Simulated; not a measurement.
# Ba2Pt4Ge4, r2SCANh: a self-consistent calculation at fixed positions

Program: an electronic-structure code (development build), plane waves with its own PAW datasets. The cell is a known structure type with other elements put in, at an estimated volume. It was generated, and needn't be a real material.

## Input

Lengths are in Å, energies in eV and positions fractional. Keys for the starting density, mixing and convergence are left out.

```yaml
crystal:
  lattice:
    - [4.52929, 0.0, 0.0]
    - [0.0, 4.52929, 0.0]
    - [0.0, 0.0, 10.594959]
  atoms:
    - { symbol: Ba, position: [0.25, 0.25, 0.74427] }
    - { symbol: Ba, position: [0.75, 0.75, 0.25573] }
    - { symbol: Pt, position: [0.25, 0.25, 0.13212] }
    - { symbol: Pt, position: [0.75, 0.75, 0.86788] }
    - { symbol: Pt, position: [0.75, 0.25, 0.5] }
    - { symbol: Pt, position: [0.25, 0.75, 0.5] }
    - { symbol: Ge, position: [0.25, 0.25, 0.3756] }
    - { symbol: Ge, position: [0.75, 0.75, 0.6244] }
    - { symbol: Ge, position: [0.75, 0.25, 0.0] }
    - { symbol: Ge, position: [0.25, 0.75, 0.0] }
kpoints:
  mp_grid: { grid: [3, 3, 1], shift: [0, 0, 0] }
magnetization:
  spin_polarized: false
scf:
  occupations: { method: cold, width: 0.2998 }
hamiltonian:
  pseudopotentials: { kind: paw }
  xc: r2scanh
basis:
  ecutwfc: 500
```

## Result

The hybrid ran on the mesh above. Its free energy and density were then corrected to a 4×4×2 mesh, by adding the change that an r2SCAN run showed between the two meshes.

- Free energy: -79288.2324 eV per cell, -7928.8232 eV per atom (its zero depends on the PAW datasets)
- Valence electrons: 148
- k-points at the start of the run: 3
- Spin: not polarised

Electrons near each atom are the smooth valence density's integral over a sphere (radii in Å: Ba 1.40, Pt 1.40, Ge 1.40). The spheres may overlap, only waves up to 11 Å⁻¹ are summed, and the values aren't ionic charges.

| Atom | Electrons |
|---|---|
| Ba 1 | 7.37 |
| Ba 2 | 7.37 |
| Pt 3 | 17.07 |
| Pt 4 | 17.07 |
| Pt 5 | 17.01 |
| Pt 6 | 17.01 |
| Ge 7 | 13.01 |
| Ge 8 | 13.01 |
| Ge 9 | 12.87 |
| Ge 10 | 12.87 |

Long-wave Fourier components of the smooth valence density, as the integral over the cell of the density times exp(-iG·r), in electrons:

| h k l | d, Å | Re | Im |
|---|---|---|---|
| 0 0 1 | 10.595 | -4.00 | 0.00 |
| 0 0 2 | 5.298 | 38.6 | 0.00 |
| 0 1 1 | 4.165 | -25.4 | 0.00 |
| 0 1 -1 | 4.165 | 25.4 | 0.00 |
| 1 0 1 | 4.165 | -25.4 | 0.00 |
| 1 0 -1 | 4.165 | 25.4 | 0.00 |
| 0 0 3 | 3.532 | -8.15 | 0.00 |
| 0 1 2 | 3.443 | -4.27 | 0.00 |
| 0 1 -2 | 3.443 | 4.27 | 0.00 |
| 1 0 2 | 3.443 | -4.27 | 0.00 |
| 1 0 -2 | 3.443 | 4.27 | 0.00 |
| 1 1 0 | 3.203 | -7.54 | 0.00 |
| 1 -1 0 | 3.203 | 7.54 | 0.00 |
| 1 1 1 | 3.066 | -3.57 | 0.00 |

This state isn't known to be the ground state.
